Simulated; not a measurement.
# Ge2GdRh2, a composed functional: a self-consistent calculation at fixed positions

Program: an electronic-structure code (development build), plane waves with its own PAW datasets. The cell is a known structure type with other elements put in, then strained and with its atoms displaced. It was generated, and needn't be a real material.

## Input

Lengths are in Å, energies in eV and positions fractional. Keys for the starting density, mixing and convergence are left out.

```yaml
crystal:
  lattice:
    - [-0.054651, 4.281017, -0.085403]
    - [4.15731, -0.054651, 0.00446]
    - [2.045804, 2.218991, -5.380805]
  atoms:
    - { symbol: Ge, position: [0.357689, 0.371624, 0.26183] }
    - { symbol: Ge, position: [0.612792, 0.614166, 0.750488] }
    - { symbol: Gd, position: [0.981536, 0.968743, 0.030638] }
    - { symbol: Rh, position: [0.752624, 0.235685, 0.511624] }
    - { symbol: Rh, position: [0.232029, 0.752775, 0.496435] }
kpoints:
  mp_grid: { grid: [5, 5, 4], shift: [0.0, 0.5, 0.0] }
magnetization:
  spin_polarized: false
scf:
  occupations: { method: fermi_dirac }
  lower_state_search: "off"
hamiltonian:
  pseudopotentials: { kind: paw }
  xc:
    exchange: { pbe: { weight: 1.0, kappa: 0.655, mu: 0.1406 } }
    correlation: { pbe: { weight: 1.0, beta: 0.0524 } }
basis:
  ecutwfc: 420
```

## Result

- Free energy: -30454.1018 eV per cell, -6090.8204 eV per atom (its zero depends on the PAW datasets)
- Energy extrapolated to zero smearing: -30453.6392 eV per cell
- Valence electrons: 80
- k-points at the start of the run: 51
- Spin: not polarised

Electrons near each atom are the smooth valence density's integral over a sphere (radii in Å: Ge 1.40, Gd 1.40, Rh 1.40). The spheres may overlap, only waves up to 11 Å⁻¹ are summed, and the values aren't ionic charges.

| Atom | Electrons |
|---|---|
| Ge 1 | 13.31 |
| Ge 2 | 13.23 |
| Gd 3 | 15.75 |
| Rh 4 | 16.37 |
| Rh 5 | 16.37 |

Long-wave Fourier components of the smooth valence density, as its integral over the cell times exp(-iG·r), in electrons:

| h k l | d, Å | Re | Im |
|---|---|---|---|
| 0 0 1 | 5.337 | -15.5 | -2.06 |
| 1 0 1 | 4.026 | -5.47 | -1.89 |
| 1 0 0 | 3.917 | -0.96 | 0.13 |
| 0 1 0 | 3.875 | -2.07 | 1.81 |
| 0 1 1 | 3.871 | -2.06 | -0.03 |
| 1 -1 0 | 3.020 | 8.49 | -0.17 |
| 1 1 1 | 2.943 | 8.24 | 1.88 |
| 1 0 2 | 2.790 | 26.5 | -2.42 |
| 0 1 -1 | 2.705 | 19.8 | 4.59 |
| 0 1 2 | 2.701 | 22.5 | -2.24 |
| 1 0 -1 | 2.683 | 22.0 | 4.61 |
| 0 0 2 | 2.669 | 9.74 | -3.10 |
| 1 -1 1 | 2.662 | 28.0 | -2.79 |
| 1 1 2 | 2.606 | 26.4 | -0.12 |

This state isn't known to be the ground state.
